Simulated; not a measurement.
# Rh4S6, RPBE: a self-consistent calculation at fixed positions

Program: an electronic-structure code (development build), plane waves with its own PAW datasets. The cell is a known structure type with other elements put in, at an estimated volume. It was generated, and needn't be a real material.

## Input

Lengths are in Å, energies in eV and positions fractional. Keys for the starting density, mixing and convergence are left out.

```yaml
crystal:
  lattice:
    - [0.0, -3.535074, 5.155699]
    - [2.920315, -1.992112, -5.155699]
    - [6.690706, 0.0, 0.0]
  atoms:
    - { symbol: Rh, position: [0.9, 0.8, 0.3] }
    - { symbol: Rh, position: [0.6, 0.2, 0.2] }
    - { symbol: Rh, position: [0.1, 0.2, 0.7] }
    - { symbol: Rh, position: [0.4, 0.8, 0.8] }
    - { symbol: S, position: [0.2, 0.95, 0.75] }
    - { symbol: S, position: [0.3, 0.5, 0.75] }
    - { symbol: S, position: [0.75, 0.05, 0.75] }
    - { symbol: S, position: [0.8, 0.05, 0.25] }
    - { symbol: S, position: [0.7, 0.5, 0.25] }
    - { symbol: S, position: [0.25, 0.95, 0.25] }
kpoints:
  mp_grid: { grid: [4, 4, 3], shift: [0.0, 0.0, 0.0] }
magnetization:
  spin_polarized: false
scf:
  occupations: { method: fermi_dirac }
  lower_state_search: "off"
hamiltonian:
  pseudopotentials: { kind: paw }
  xc: rpbe
basis:
  ecutwfc: 420
```

## Result

- Free energy: -31054.9421 eV per cell, -3105.4942 eV per atom (its zero depends on the PAW datasets)
- Energy extrapolated to zero smearing: -31054.8499 eV per cell
- Valence electrons: 104
- k-points at the start of the run: 17
- Spin: not polarised

Electrons near each atom are the smooth valence density's integral over a sphere (radii in Å: Rh 1.40, S 1.32). The spheres may overlap, only waves up to 11 Å⁻¹ are summed, and the values aren't ionic charges.

| Atom | Electrons |
|---|---|
| Rh 1 | 18.08 |
| Rh 2 | 18.08 |
| Rh 3 | 18.08 |
| Rh 4 | 18.08 |
| S 5 | 7.09 |
| S 6 | 7.09 |
| S 7 | 7.09 |
| S 8 | 7.09 |
| S 9 | 7.09 |
| S 10 | 7.09 |

Long-wave Fourier components of the smooth valence density, as its integral over the cell times exp(-iG·r), in electrons:

| h k l | d, Å | Re | Im |
|---|---|---|---|
| 1 0 1 | 4.559 | 24.4 | 0.00 |
| 1 -1 -1 | 4.559 | 24.4 | 0.00 |
| 0 1 0 | 4.559 | 24.4 | 0.00 |
| 1 0 -1 | 3.331 | -42.7 | 0.00 |
| 0 1 2 | 3.331 | -42.7 | 0.00 |
| 1 -1 1 | 3.331 | -42.7 | 0.00 |
| 1 1 1 | 3.126 | 38.1 | 0.00 |
| 2 -1 0 | 3.126 | 38.1 | 0.00 |
| 1 -2 -1 | 3.126 | 38.1 | 0.00 |
| 0 0 2 | 2.817 | -46.6 | 0.00 |
| 1 1 0 | 2.733 | 5.24 | 0.00 |
| 2 -1 -1 | 2.733 | -5.24 | 0.00 |
| 1 1 2 | 2.733 | -5.24 | 0.00 |
| 1 -2 0 | 2.733 | -5.24 | 0.00 |

This state isn't known to be the ground state.
